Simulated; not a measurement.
# FeYO3, PBE +U with spin-orbit coupling: a self-consistent calculation at fixed positions

Program: an electronic-structure code (development build), plane waves with its own PAW datasets. The cell is a known structure type with other elements put in, then strained and with its atoms displaced. It was generated, and needn't be a real material.

## Input

Lengths are in Å, energies in eV and positions fractional. Keys for the starting density, mixing and convergence are left out.

```yaml
crystal:
  lattice:
    - [3.896395, -0.006291, -0.000958]
    - [-0.006291, 3.885372, -0.001653]
    - [-0.000958, -0.001653, 3.889823]
  atoms:
    - { symbol: Fe, position: [0.973602, 0.002237, 0.086298], spin: 4, spin_axis: [-0.00025, -0.00042, 1.0] }
    - { symbol: "Y", position: [0.447424, 0.522489, 0.487509] }
    - { symbol: O, position: [0.467329, 0.968903, 0.015815] }
    - { symbol: O, position: [0.977921, 0.59278, 0.977522] }
    - { symbol: O, position: [0.952246, 0.990208, 0.566298] }
kpoints:
  mp_grid: { grid: [5, 5, 5], shift: [0.0, 0.0, 0.5] }
magnetization:
  noncollinear: true
  spin_orbit: true
scf:
  occupations: { method: gaussian, width: 0.016 }
hamiltonian:
  pseudopotentials: { kind: paw_fr }
  xc: pbe
  hubbard:
    projectors: all-electron-ortho-atomic
    sites: [{ species: Fe, l: d, u_eff: 3.02 }]
basis:
  ecutwfc: 420
```

## Result

- Free energy: -10031.9413 eV per cell, -2006.3883 eV per atom (its zero depends on the PAW datasets)
- Energy extrapolated to zero smearing: -10031.9412 eV per cell
- Valence electrons: 45
- k-points at the start of the run: 125
- Spin: spinor wavefunctions
- Total spin moment of the cell: about (-2.6, 0.6, 1.3) μB

Electrons near each atom are the smooth valence density's integral over a sphere (radii in Å: Fe 1.40, Y 1.40, O 0.95). The spheres may overlap, only waves up to 11 Å⁻¹ are summed, and the values aren't ionic charges. The spin moments are the program's own, under a smooth weight round each atom that overlaps its neighbours', so an atom can show some of a neighbour's spin and they needn't add up to the total.

| Atom | Electrons | Spin moment (x, y, z), μB |
|---|---|---|
| Fe 1 | 17.12 | -2.35, 0.50, 1.18 |
| Y 2 | 8.59 | -0.01, 0.00, 0.00 |
| O 3 | 5.67 | -0.19, 0.04, 0.10 |
| O 4 | 5.76 | -0.30, 0.06, 0.15 |
| O 5 | 5.68 | -0.34, 0.07, 0.17 |

Eigenvalues of the Hubbard occupation matrices (spin and orbital together):

- Fe 1 3d: 0.10 0.13 0.23 0.27 0.67 0.89 0.96 0.98 0.98 0.99

Long-wave Fourier components of the smooth valence density, as the integral over the cell of the density times exp(-iG·r), in electrons:

| h k l | d, Å | Re | Im |
|---|---|---|---|
| 1 0 0 | 3.896 | 11.2 | 1.10 |
| 0 0 1 | 3.890 | 9.84 | -4.85 |
| 0 1 0 | 3.885 | 12.0 | 4.89 |
| 1 -1 0 | 2.756 | 11.4 | 2.25 |
| 1 0 -1 | 2.753 | 9.66 | 4.10 |
| 1 0 1 | 2.752 | 9.85 | -0.89 |
| 0 1 -1 | 2.750 | 10.9 | 6.50 |
| 0 1 1 | 2.748 | 10.2 | -2.33 |
| 1 1 0 | 2.747 | 11.4 | 4.13 |
| 1 -1 1 | 2.249 | -3.54 | -6.91 |
| 1 -1 -1 | 2.248 | -5.45 | 0.40 |
| 1 1 -1 | 2.245 | -4.84 | 3.39 |
| 1 1 1 | 2.243 | -4.94 | -4.28 |
| 2 0 0 | 1.948 | 17.6 | 7.85 |

This state isn't known to be the ground state.
